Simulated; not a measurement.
# Rb2Cl6V2, r2SCAN: a self-consistent calculation at fixed positions

Program: an electronic-structure code (development build), plane waves with its own PAW datasets. The cell is strained, with displaced atoms. It was generated, and needn't be a real material.

## Input

Lengths are in Å, energies in eV and positions fractional. Keys for the starting density, mixing and convergence are left out.

```yaml
crystal:
  lattice:
    - [7.149439, 0.065222, 0.067545]
    - [-3.518236, 5.966552, -0.027721]
    - [0.057333, 0.005931, 5.977599]
  atoms:
    - { symbol: Rb, position: [0.32931, 0.638995, 0.766695] }
    - { symbol: Rb, position: [0.663271, 0.362001, 0.245952] }
    - { symbol: Cl, position: [0.153961, 0.310814, 0.246227] }
    - { symbol: Cl, position: [0.859153, 0.169306, 0.752624] }
    - { symbol: Cl, position: [0.657001, 0.847423, 0.244978] }
    - { symbol: Cl, position: [0.819254, 0.672651, 0.746748] }
    - { symbol: Cl, position: [0.16369, 0.841321, 0.239157] }
    - { symbol: Cl, position: [0.340927, 0.167769, 0.751935] }
    - { symbol: V, position: [0.009284, 0.999643, 0.004011] }
    - { symbol: V, position: [0.016297, 0.030385, 0.495274] }
kpoints:
  mp_grid: { grid: [3, 3, 3], shift: [0.0, 0.5, 0.5] }
magnetization:
  spin_polarized: false
scf:
  occupations: { method: fermi_dirac }
  lower_state_search: "off"
hamiltonian:
  pseudopotentials: { kind: paw }
  xc: r2scan
basis:
  ecutwfc: 500
```

## Result

- Free energy: -18906.6394 eV per cell, -1890.6639 eV per atom (its zero depends on the PAW datasets)
- Energy extrapolated to zero smearing: -18906.3683 eV per cell
- Valence electrons: 86
- k-points at the start of the run: 14
- Spin: not polarised

Electrons near each atom are the smooth valence density's integral over a sphere (radii in Å: Rb 1.40, Cl 1.28, V 1.40). The spheres may overlap, only waves up to 11 Å⁻¹ are summed, and the values aren't ionic charges.

| Atom | Electrons |
|---|---|
| Rb 1 | 7.45 |
| Rb 2 | 7.44 |
| Cl 3 | 6.37 |
| Cl 4 | 6.30 |
| Cl 5 | 6.23 |
| Cl 6 | 6.26 |
| Cl 7 | 6.29 |
| Cl 8 | 6.26 |
| V 9 | 12.07 |
| V 10 | 12.09 |

Long-wave Fourier components of the smooth valence density, as its integral over the cell times exp(-iG·r), in electrons:

| h k l | d, Å | Re | Im |
|---|---|---|---|
| 1 0 0 | 6.191 | 21.8 | -1.99 |
| 1 -1 0 | 6.091 | 24.9 | 0.86 |
| 0 1 0 | 5.998 | 20.8 | -2.81 |
| 0 0 1 | 5.977 | 1.71 | -0.63 |
| 1 0 1 | 4.338 | 1.43 | -0.69 |
| 1 -1 1 | 4.299 | -3.13 | -0.76 |
| 1 0 -1 | 4.263 | -1.82 | 0.06 |
| 0 1 1 | 4.237 | -0.87 | 0.67 |
| 1 -1 -1 | 4.234 | 2.43 | -1.31 |
| 0 1 -1 | 4.230 | 0.97 | 4.11 |
| 2 -1 0 | 3.574 | 19.9 | 0.66 |
| 1 1 0 | 3.518 | 19.1 | -4.75 |
| 1 -2 0 | 3.463 | 18.7 | 3.32 |
| 2 0 0 | 3.095 | 3.42 | -3.30 |

This state isn't known to be the ground state.
